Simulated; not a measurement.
# NdSn3, PBE: a self-consistent calculation at fixed positions

Program: an electronic-structure code (development build), plane waves with its own PAW datasets. The cell matches entry 1523883 of the Crystallography Open Database, at 0.982 times its volume per atom.

## Input

Lengths are in Å, energies in eV and positions fractional. Keys for the starting density, mixing and convergence are left out.

```yaml
crystal:
  lattice:
    - [4.676912, 0.0, 0.0]
    - [0.0, 4.676912, 0.0]
    - [0.0, 0.0, 4.676912]
  atoms:
    - { symbol: Nd, position: [0.0, 0.0, 0.0] }
    - { symbol: Sn, position: [0.0, 0.5, 0.5] }
    - { symbol: Sn, position: [0.5, 0.0, 0.5] }
    - { symbol: Sn, position: [0.5, 0.5, 0.0] }
kpoints:
  mp_grid: { grid: [4, 4, 4], shift: [0.5, 0.5, 0.5] }
magnetization:
  spin_polarized: false
scf:
  occupations: { method: fermi_dirac }
  lower_state_search: "off"
hamiltonian:
  pseudopotentials: { kind: paw }
  xc: pbe
basis:
  ecutwfc: 420
```

## Result

- Free energy: -25404.4384 eV per cell, -6351.1096 eV per atom (its zero depends on the PAW datasets)
- Energy extrapolated to zero smearing: -25404.1845 eV per cell
- Valence electrons: 56
- k-points at the start of the run: 4
- Spin: not polarised

Electrons near each atom are the smooth valence density's integral over a sphere (radii in Å: Nd 1.40, Sn 1.40). The spheres may overlap, only waves up to 11 Å⁻¹ are summed, and the values aren't ionic charges.

| Atom | Electrons |
|---|---|
| Nd 1 | 11.60 |
| Sn 2 | 12.25 |
| Sn 3 | 12.25 |
| Sn 4 | 12.25 |

Long-wave Fourier components of the smooth valence density, as its integral over the cell times exp(-iG·r), in electrons:

| h k l | d, Å | Re | Im |
|---|---|---|---|
| 0 0 1 | 4.677 | -0.98 | 0.00 |
| 0 1 0 | 4.677 | -0.98 | 0.00 |
| 1 0 0 | 4.677 | -0.98 | 0.00 |
| 0 1 1 | 3.307 | -1.56 | 0.00 |
| 0 1 -1 | 3.307 | -1.56 | 0.00 |
| 1 0 1 | 3.307 | -1.56 | 0.00 |
| 1 0 -1 | 3.307 | -1.56 | 0.00 |
| 1 1 0 | 3.307 | -1.56 | 0.00 |
| 1 -1 0 | 3.307 | -1.56 | 0.00 |
| 1 1 1 | 2.700 | 27.7 | 0.00 |
| 1 1 -1 | 2.700 | 27.7 | 0.00 |
| 1 -1 1 | 2.700 | 27.7 | 0.00 |
| 1 -1 -1 | 2.700 | 27.7 | 0.00 |
| 0 0 2 | 2.338 | 23.4 | 0.00 |

This state isn't known to be the ground state.
